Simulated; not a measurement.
# FeNa3F6, r2SCAN: a self-consistent calculation at fixed positions

Program: an electronic-structure code (development build), plane waves with its own PAW datasets. The cell is a known structure type with other elements put in, at an estimated volume. It was generated, and needn't be a real material.

## Input

Lengths are in Å, energies in eV and positions fractional. Keys for the starting density, mixing and convergence are left out.

```yaml
crystal:
  lattice:
    - [0.0, 5.550572, 0.0]
    - [2.7779, -2.775286, 3.924956]
    - [2.7779, 2.775286, -3.924956]
  atoms:
    - { symbol: Fe, position: [0.0, 0.0, 0.0], spin: 4.0 }
    - { symbol: Na, position: [0.5, 0.5, 0.5], spin: 0.0 }
    - { symbol: Na, position: [0.7515, 0.2515, 0.7485], spin: 0.0 }
    - { symbol: Na, position: [0.2485, 0.7485, 0.2515], spin: 0.0 }
    - { symbol: F, position: [0.2192, 0.2192, 0.7808], spin: 0.0 }
    - { symbol: F, position: [0.7808, 0.7808, 0.2192], spin: 0.0 }
    - { symbol: F, position: [0.2166, 0.2335, 0.2335], spin: 0.0 }
    - { symbol: F, position: [0.7834, 0.7665, 0.7665], spin: 0.0 }
    - { symbol: F, position: [0.7834, 0.2335, 0.2335], spin: 0.0 }
    - { symbol: F, position: [0.2166, 0.7665, 0.7665], spin: 0.0 }
kpoints:
  mp_grid: { grid: [4, 4, 4], shift: [0.0, 0.0, 0.0] }
magnetization:
  spin_polarized: true
scf:
  occupations: { method: fermi_dirac, width: 0.0584 }
hamiltonian:
  pseudopotentials: { kind: paw }
  xc: r2scan
basis:
  ecutwfc: 500
```

## Result

- Free energy: -13818.8921 eV per cell, -1381.8892 eV per atom (its zero depends on the PAW datasets)
- Energy extrapolated to zero smearing: -13818.8921 eV per cell
- Valence electrons: 85
- k-points at the start of the run: 36 (the crystal's symmetry wasn't imposed)
- Spin: collinear
- Total spin moment of the cell: about 1.0 μB

Electrons near each atom are the smooth valence density's integral over a sphere (radii in Å: Fe 1.40, Na 1.40, F 0.96). The spheres may overlap, only waves up to 11 Å⁻¹ are summed, and the values aren't ionic charges. The spin moments are the program's own, from other spheres that don't overlap.

| Atom | Electrons | Spin moment, μB |
|---|---|---|
| Fe 1 | 18.91 | 0.80 |
| Na 2 | 8.67 | 0.00 |
| Na 3 | 8.11 | 0.00 |
| Na 4 | 8.11 | 0.00 |
| F 5 | 6.83 | 0.02 |
| F 6 | 6.83 | 0.02 |
| F 7 | 6.81 | 0.00 |
| F 8 | 6.81 | 0.00 |
| F 9 | 6.81 | 0.00 |
| F 10 | 6.81 | 0.00 |

Long-wave Fourier components of the smooth valence density, as the integral over the cell of the density times exp(-iG·r), in electrons:

| h k l | d, Å | Re | Im |
|---|---|---|---|
| 0 0 1 | 4.535 | 10.6 | 0.00 |
| 0 1 0 | 4.535 | 10.6 | 0.00 |
| 1 0 0 | 4.532 | 13.6 | 0.00 |
| 1 -1 1 | 4.532 | 13.6 | 0.00 |
| 1 0 1 | 3.927 | 18.3 | 0.00 |
| 1 -1 0 | 3.927 | 18.3 | 0.00 |
| 0 1 -1 | 3.925 | 18.8 | 0.00 |
| 0 1 1 | 2.778 | 19.9 | 0.00 |
| 1 0 -1 | 2.776 | 20.7 | 0.00 |
| 1 1 0 | 2.776 | 20.7 | 0.00 |
| 1 -2 1 | 2.776 | 20.7 | 0.00 |
| 1 -1 2 | 2.776 | 20.7 | 0.00 |
| 2 -1 1 | 2.775 | 21.3 | 0.00 |
| 1 0 2 | 2.368 | 1.81 | 0.00 |

This state isn't known to be the ground state.
